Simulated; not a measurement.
# NaIO3, HSE06: a self-consistent calculation at fixed positions

Program: an electronic-structure code (development build), plane waves with its own PAW datasets. The cell is strained, with displaced atoms. It was generated, and needn't be a real material.

## Input

Lengths are in Å, energies in eV and positions fractional. Keys for the starting density, mixing and convergence are left out.

```yaml
crystal:
  lattice:
    - [2.957595, 3.291715, -0.012539]
    - [2.906836, -3.245896, 0.027206]
    - [-0.010331, 0.02527, -4.137538]
  atoms:
    - { symbol: Na, position: [0.032119, 0.972605, 0.002269] }
    - { symbol: I, position: [0.520872, 0.496937, 0.529562] }
    - { symbol: O, position: [0.983118, 0.010587, 0.505304] }
    - { symbol: O, position: [0.481434, 0.992656, 0.006381] }
    - { symbol: O, position: [0.034949, 0.478553, 0.997328] }
kpoints:
  mp_grid: { grid: [3, 3, 3], shift: [0, 0, 0] }
magnetization:
  spin_polarized: false
scf:
  occupations: { method: fermi_dirac, width: 0.0301 }
hamiltonian:
  pseudopotentials: { kind: paw }
  xc: hse06
basis:
  ecutwfc: 420
```

## Result

The hybrid ran on the mesh above. Its free energy and density were then corrected to a 4×4×4 mesh, by adding the change that a PBE run showed between the two meshes.

- Free energy: -10690.3951 eV per cell, -2138.0790 eV per atom (its zero depends on the PAW datasets)
- Valence electrons: 44
- k-points at the start of the run: 14
- Spin: not polarised

Electrons near each atom are the smooth valence density's integral over a sphere (radii in Å: Na 1.40, I 1.40, O 0.95). The spheres may overlap, only waves up to 11 Å⁻¹ are summed, and the values aren't ionic charges.

| Atom | Electrons |
|---|---|
| Na 1 | 9.12 |
| I 2 | 14.44 |
| O 3 | 5.30 |
| O 4 | 5.29 |
| O 5 | 5.28 |

Long-wave Fourier components of the smooth valence density, as its integral over the cell times exp(-iG·r), in electrons:

| h k l | d, Å | Re | Im |
|---|---|---|---|
| 1 0 0 | 4.399 | 0.14 | -1.06 |
| 0 1 0 | 4.331 | 0.30 | 0.25 |
| 0 0 1 | 4.137 | 0.64 | 2.23 |
| 1 -1 0 | 3.268 | 12.5 | -2.05 |
| 1 0 1 | 3.021 | 11.6 | -6.10 |
| 0 1 -1 | 3.010 | 12.0 | 3.28 |
| 1 0 -1 | 3.007 | 12.2 | -3.05 |
| 0 1 1 | 2.974 | 12.1 | -0.79 |
| 1 1 0 | 2.932 | 12.1 | -1.40 |
| 1 -1 1 | 2.580 | -13.7 | 1.10 |
| 1 -1 -1 | 2.550 | -13.8 | -2.29 |
| 1 1 -1 | 2.398 | -12.8 | -1.32 |
| 1 1 1 | 2.386 | -12.4 | 1.84 |
| 2 0 0 | 2.200 | 21.7 | -4.13 |

This state isn't known to be the ground state.
